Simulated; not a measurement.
# Cu2Pr2O4, RPBE: a self-consistent calculation at fixed positions

Program: an electronic-structure code (development build), plane waves with its own PAW datasets. The cell is disordered. It was generated, and needn't be a real material.

## Input

Lengths are in Å, energies in eV and positions fractional. Keys for the starting density, mixing and convergence are left out.

```yaml
crystal:
  lattice:
    - [5.329531, 0.147567, 0.747208]
    - [1.139602, 4.470235, -0.13272]
    - [-1.09345, -0.370336, 6.012669]
  atoms:
    - { symbol: Cu, position: [0.639633, 0.473479, 0.551947] }
    - { symbol: Cu, position: [0.623881, 0.582241, 0.04488] }
    - { symbol: Pr, position: [0.114203, 0.039007, 0.743109] }
    - { symbol: Pr, position: [0.133577, 0.453834, 0.304511] }
    - { symbol: O, position: [0.247292, 0.888241, 0.136898] }
    - { symbol: O, position: [0.656535, 0.910354, 0.744756] }
    - { symbol: O, position: [0.789863, 0.044711, 0.189188] }
    - { symbol: O, position: [0.514633, 0.102441, 0.004312] }
kpoints:
  mp_grid: { grid: [4, 4, 3], shift: [0.5, 0.5, 0.5] }
magnetization:
  spin_polarized: false
scf:
  occupations: { method: gaussian, width: 0.194 }
  lower_state_search: "off"
hamiltonian:
  pseudopotentials: { kind: paw }
  xc: rpbe
basis:
  ecutwfc: 420
```

## Result

- Free energy: -29417.6956 eV per cell, -3677.2120 eV per atom (its zero depends on the PAW datasets)
- Energy extrapolated to zero smearing: -29417.3739 eV per cell
- Valence electrons: 88
- k-points at the start of the run: 24
- Spin: not polarised

Electrons near each atom are the smooth valence density's integral over a sphere (radii in Å: Cu 1.40, Pr 1.40, O 0.95). The spheres may overlap, only waves up to 11 Å⁻¹ are summed, and the values aren't ionic charges.

| Atom | Electrons |
|---|---|
| Cu 1 | 18.20 |
| Cu 2 | 18.11 |
| Pr 3 | 10.31 |
| Pr 4 | 10.36 |
| O 5 | 5.50 |
| O 6 | 5.41 |
| O 7 | 5.34 |
| O 8 | 5.39 |

Long-wave Fourier components of the smooth valence density, as its integral over the cell times exp(-iG·r), in electrons:

| h k l | d, Å | Re | Im |
|---|---|---|---|
| 0 0 1 | 6.070 | 7.50 | -2.74 |
| 1 0 0 | 5.188 | -16.9 | 17.1 |
| 0 1 0 | 4.413 | -13.0 | 2.69 |
| 1 0 -1 | 3.958 | -2.81 | 3.07 |
| 1 0 1 | 3.929 | -12.2 | -3.14 |
| 1 1 0 | 3.909 | 12.1 | -22.2 |
| 0 1 -1 | 3.801 | 10.5 | 0.10 |
| 1 1 -1 | 3.475 | -12.7 | -6.28 |
| 0 1 1 | 3.375 | 12.3 | 16.8 |
| 1 1 1 | 3.126 | 0.55 | -1.16 |
| 0 0 2 | 3.035 | 9.90 | -21.8 |
| 1 -1 0 | 2.994 | 17.1 | -10.7 |
| 1 -1 1 | 2.775 | 8.35 | 10.5 |
| 0 1 -2 | 2.660 | -30.3 | -3.30 |

This state isn't known to be the ground state.
